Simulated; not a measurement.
# Pt3Mg2Nd3, PBE: a self-consistent calculation at fixed positions

Program: an electronic-structure code (development build), plane waves with its own PAW datasets. The cell is a crystal's, with a point defect. It was generated, and needn't be a real material.

## Input

Lengths are in Å, energies in eV and positions fractional. Keys for the starting density, mixing and convergence are left out.

```yaml
crystal:
  lattice:
    - [7.650401, 0.019879, -0.02874]
    - [-3.807985, 6.598525, 0.00057]
    - [-0.015795, -0.008757, 4.236368]
  atoms:
    - { symbol: Pt, position: [0.34871, 0.66602, 0.531413] }
    - { symbol: Pt, position: [0.64816, 0.352847, 0.525965] }
    - { symbol: Mg, position: [0.237384, 0.983469, 0.475427] }
    - { symbol: Mg, position: [0.761491, 0.759569, 0.477244] }
    - { symbol: Pt, position: [0.022278, 0.013485, 0.013916] }
    - { symbol: Nd, position: [0.572918, 0.979809, 0.930815] }
    - { symbol: Nd, position: [0.397546, 0.381124, 0.944304] }
    - { symbol: Nd, position: [0.966628, 0.574372, 0.986036] }
kpoints:
  mp_grid: { grid: [3, 3, 4], shift: [0.5, 0.0, 0.0] }
magnetization:
  spin_polarized: false
scf:
  occupations: { method: gaussian, width: 0.1654 }
  lower_state_search: "off"
hamiltonian:
  pseudopotentials: { kind: paw }
  xc: pbe
basis:
  ecutwfc: 420
```

## Result

- Free energy: -63409.6872 eV per cell, -7926.2109 eV per atom (its zero depends on the PAW datasets)
- Energy extrapolated to zero smearing: -63409.1504 eV per cell
- Valence electrons: 116
- k-points at the start of the run: 19
- Spin: not polarised

Electrons near each atom are the smooth valence density's integral over a sphere (radii in Å: Pt 1.40, Mg 1.40, Nd 1.40). The spheres may overlap, only waves up to 11 Å⁻¹ are summed, and the values aren't ionic charges.

| Atom | Electrons |
|---|---|
| Pt 1 | 16.93 |
| Pt 2 | 16.99 |
| Mg 3 | 9.04 |
| Mg 4 | 9.00 |
| Pt 5 | 16.91 |
| Nd 6 | 11.52 |
| Nd 7 | 11.58 |
| Nd 8 | 11.48 |

Long-wave Fourier components of the smooth valence density, as its integral over the cell times exp(-iG·r), in electrons:

| h k l | d, Å | Re | Im |
|---|---|---|---|
| 1 0 0 | 6.636 | -10.0 | -1.87 |
| 0 1 0 | 6.608 | 0.48 | 8.53 |
| 1 -1 0 | 6.606 | 6.71 | -13.0 |
| 0 0 1 | 4.236 | -3.60 | 9.26 |
| 1 1 0 | 3.826 | 18.1 | 2.13 |
| 2 -1 0 | 3.825 | 22.6 | -11.3 |
| 1 -2 0 | 3.809 | 29.2 | 7.58 |
| 1 0 -1 | 3.585 | 20.9 | 7.15 |
| 1 -1 -1 | 3.573 | 11.6 | 10.1 |
| 0 1 -1 | 3.573 | 11.1 | -6.46 |
| 0 1 1 | 3.560 | 14.5 | -14.8 |
| 1 -1 1 | 3.559 | 6.28 | 1.32 |
| 1 0 1 | 3.557 | 21.1 | -9.81 |
| 2 0 0 | 3.318 | 2.88 | 0.68 |

This state isn't known to be the ground state.
